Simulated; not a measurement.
# H3ZnSc, BLYP: a self-consistent calculation at fixed positions

Program: an electronic-structure code (development build), plane waves with its own PAW datasets. The cell is a known structure type with other elements put in, at an estimated volume. It was generated, and needn't be a real material.

## Input

Lengths are in Å, energies in eV and positions fractional. Keys for the starting density, mixing and convergence are left out.

```yaml
crystal:
  lattice:
    - [3.646981, 0.0, 0.0]
    - [0.0, 3.646981, 0.0]
    - [0.0, 0.0, 3.646981]
  atoms:
    - { symbol: H, position: [0.0, 0.5, 0.5] }
    - { symbol: H, position: [0.5, 0.0, 0.5] }
    - { symbol: H, position: [0.5, 0.5, 0.0] }
    - { symbol: Zn, position: [0.5, 0.5, 0.5] }
    - { symbol: Sc, position: [0.0, 0.0, 0.0] }
kpoints:
  mp_grid: { grid: [5, 5, 5], shift: [0.0, 0.0, 0.0] }
magnetization:
  spin_polarized: false
scf:
  occupations: { method: fermi_dirac, width: 0.0209 }
  lower_state_search: "off"
hamiltonian:
  pseudopotentials: { kind: paw }
  xc: blyp
basis:
  ecutwfc: 420
```

## Result

- Free energy: -5517.0088 eV per cell, -1103.4018 eV per atom (its zero depends on the PAW datasets)
- Energy extrapolated to zero smearing: -5517.0038 eV per cell
- Valence electrons: 26
- k-points at the start of the run: 10
- Spin: not polarised

Electrons near each atom are the smooth valence density's integral over a sphere (radii in Å: H 0.66, Zn 1.40, Sc 1.40). The spheres may overlap, only waves up to 11 Å⁻¹ are summed, and the values aren't ionic charges.

| Atom | Electrons |
|---|---|
| H 1 | 0.67 |
| H 2 | 0.67 |
| H 3 | 0.67 |
| Zn 4 | 11.57 |
| Sc 5 | 9.55 |

Long-wave Fourier components of the smooth valence density, as its integral over the cell times exp(-iG·r), in electrons:

| h k l | d, Å | Re | Im |
|---|---|---|---|
| 0 0 1 | 3.647 | -2.73 | 0.00 |
| 0 1 0 | 3.647 | -2.73 | 0.00 |
| 1 0 0 | 3.647 | -2.73 | 0.00 |
| 0 1 1 | 2.579 | 12.6 | 0.00 |
| 0 1 -1 | 2.579 | 12.6 | 0.00 |
| 1 0 1 | 2.579 | 12.6 | 0.00 |
| 1 0 -1 | 2.579 | 12.6 | 0.00 |
| 1 1 0 | 2.579 | 12.6 | 0.00 |
| 1 -1 0 | 2.579 | 12.6 | 0.00 |
| 1 1 1 | 2.106 | -0.77 | 0.00 |
| 1 1 -1 | 2.106 | -0.77 | 0.00 |
| 1 -1 1 | 2.106 | -0.77 | 0.00 |
| 1 -1 -1 | 2.106 | -0.77 | 0.00 |
| 0 0 2 | 1.823 | 10.7 | 0.00 |

This state isn't known to be the ground state.
